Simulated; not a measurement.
# ScCo3Tl2, a composed functional: a self-consistent calculation at fixed positions

Program: an electronic-structure code (development build), plane waves with its own PAW datasets. The cell is a known structure type with other elements put in, at an estimated volume. It was generated, and needn't be a real material.

## Input

Lengths are in Å, energies in eV and positions fractional. Keys for the starting density, mixing and convergence are left out.

```yaml
crystal:
  lattice:
    - [5.887154, 0.0, 0.0]
    - [-2.943577, 5.098427, 0.0]
    - [0.0, 0.0, 3.584794]
  atoms:
    - { symbol: Sc, position: [0.0, 0.0, 0.0] }
    - { symbol: Co, position: [0.5, 0.0, 0.5] }
    - { symbol: Co, position: [0.5, 0.5, 0.5] }
    - { symbol: Co, position: [0.0, 0.5, 0.5] }
    - { symbol: Tl, position: [0.3333, 0.6667, 0.0] }
    - { symbol: Tl, position: [0.6666, 0.3333, 0.0] }
kpoints:
  mp_grid: { grid: [2, 2, 4], shift: [0, 0, 0] }
magnetization:
  spin_polarized: false
scf:
  occupations: { method: fermi_dirac, width: 0.042 }
hamiltonian:
  pseudopotentials: { kind: paw }
  xc: { preset: r2scan0, exx: 0.152 }
basis:
  ecutwfc: 500
```

## Result

The hybrid ran on the mesh above. Its free energy and density were then corrected to a 4×4×5 mesh, by adding the change that an r2SCAN run showed between the two meshes.

- Free energy: -40436.9876 eV per cell, -6739.4979 eV per atom (its zero depends on the PAW datasets)
- Valence electrons: 88
- k-points at the start of the run: 9
- Spin: not polarised

Electrons near each atom are the smooth valence density's integral over a sphere (radii in Å: Sc 1.40, Co 1.39, Tl 1.40). The spheres may overlap, only waves up to 11 Å⁻¹ are summed, and the values aren't ionic charges.

| Atom | Electrons |
|---|---|
| Sc 1 | 9.00 |
| Co 2 | 16.79 |
| Co 3 | 16.79 |
| Co 4 | 16.79 |
| Tl 5 | 11.81 |
| Tl 6 | 11.81 |

Long-wave Fourier components of the smooth valence density, as its integral over the cell times exp(-iG·r), in electrons:

| h k l | d, Å | Re | Im |
|---|---|---|---|
| 0 1 0 | 5.098 | -16.9 | 0.00 |
| 1 0 0 | 5.098 | -16.9 | 0.00 |
| 1 -1 0 | 5.098 | -16.9 | 0.00 |
| 0 0 1 | 3.585 | -17.9 | 0.00 |
| 1 1 0 | 2.944 | 7.00 | 0.00 |
| 1 -2 0 | 2.944 | 7.00 | 0.00 |
| 2 -1 0 | 2.944 | 7.00 | 0.01 |
| 0 1 1 | 2.933 | 11.8 | 0.00 |
| 0 1 -1 | 2.933 | 11.8 | 0.00 |
| 1 0 1 | 2.933 | 11.8 | 0.00 |
| 1 0 -1 | 2.933 | 11.8 | 0.00 |
| 1 -1 1 | 2.933 | 11.8 | 0.00 |
| 1 -1 -1 | 2.933 | 11.8 | 0.00 |
| 0 2 0 | 2.549 | 34.1 | 0.00 |

This state isn't known to be the ground state.
